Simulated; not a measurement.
# S2H8Mn2, r2SCAN: a self-consistent calculation at fixed positions

Program: an electronic-structure code (development build), plane waves with its own PAW datasets. The cell is a known structure type with other elements put in, then strained and with its atoms displaced. It was generated, and needn't be a real material.

## Input

Lengths are in Å, energies in eV and positions fractional. Keys for the starting density, mixing and convergence are left out.

```yaml
crystal:
  lattice:
    - [2.420158, 3.864469, -0.104845]
    - [2.681423, -4.035496, 0.032879]
    - [0.093568, 0.117217, -6.731885]
  atoms:
    - { symbol: S, position: [0.348537, 0.645804, 0.750636] }
    - { symbol: S, position: [0.643926, 0.342396, 0.244154] }
    - { symbol: H, position: [0.250659, 0.747137, 0.940666] }
    - { symbol: H, position: [0.755149, 0.262423, 0.438893] }
    - { symbol: H, position: [0.749052, 0.250207, 0.055894] }
    - { symbol: H, position: [0.23457, 0.748873, 0.554901] }
    - { symbol: Mn, position: [0.015053, 0.01257, 0.999003] }
    - { symbol: Mn, position: [0.00478, 0.00067, 0.503962] }
    - { symbol: H, position: [0.717363, 0.764373, 0.755192] }
    - { symbol: H, position: [0.274372, 0.211491, 0.246311] }
    - { symbol: H, position: [0.779478, 0.717903, 0.254487] }
    - { symbol: H, position: [0.238106, 0.295909, 0.751937] }
kpoints:
  mp_grid: { grid: [4, 4, 3], shift: [0.0, 0.0, 0.5] }
magnetization:
  spin_polarized: false
scf:
  occupations: { method: gaussian, width: 0.0153 }
  lower_state_search: "off"
hamiltonian:
  pseudopotentials: { kind: paw }
  xc: r2scan
basis:
  ecutwfc: 500
```

## Result

- Free energy: -9730.6342 eV per cell, -810.8862 eV per atom (its zero depends on the PAW datasets)
- Energy extrapolated to zero smearing: -9730.6336 eV per cell
- Valence electrons: 50
- k-points at the start of the run: 26
- Spin: not polarised

Electrons near each atom are the smooth valence density's integral over a sphere (radii in Å: S 1.32, H 0.66, Mn 1.40). The spheres may overlap, only waves up to 11 Å⁻¹ are summed, and the values aren't ionic charges.

| Atom | Electrons |
|---|---|
| S 1 | 5.55 |
| S 2 | 5.55 |
| H 3 | 0.67 |
| H 4 | 0.63 |
| H 5 | 0.68 |
| H 6 | 0.62 |
| Mn 7 | 14.05 |
| Mn 8 | 14.04 |
| H 9 | 0.64 |
| H 10 | 0.66 |
| H 11 | 0.60 |
| H 12 | 0.64 |

Long-wave Fourier components of the smooth valence density, as its integral over the cell times exp(-iG·r), in electrons:

| h k l | d, Å | Re | Im |
|---|---|---|---|
| 0 0 1 | 6.727 | 0.22 | 0.41 |
| 0 1 0 | 4.414 | 20.1 | -1.12 |
| 1 0 0 | 4.152 | 19.9 | -1.66 |
| 1 -1 0 | 3.942 | 21.4 | -0.68 |
| 0 1 1 | 3.700 | -6.43 | -1.03 |
| 0 1 -1 | 3.681 | 6.29 | -1.03 |
| 1 0 1 | 3.603 | 5.96 | -0.27 |
| 1 0 -1 | 3.466 | -6.22 | -1.01 |
| 1 -1 1 | 3.456 | -6.67 | 0.60 |
| 0 0 2 | 3.363 | 15.3 | -0.46 |
| 1 -1 -1 | 3.348 | 6.52 | -0.30 |
| 0 1 2 | 2.682 | 21.4 | -1.04 |
| 1 0 2 | 2.671 | 21.7 | -1.47 |
| 0 1 -2 | 2.668 | 21.7 | -0.38 |

This state isn't known to be the ground state.
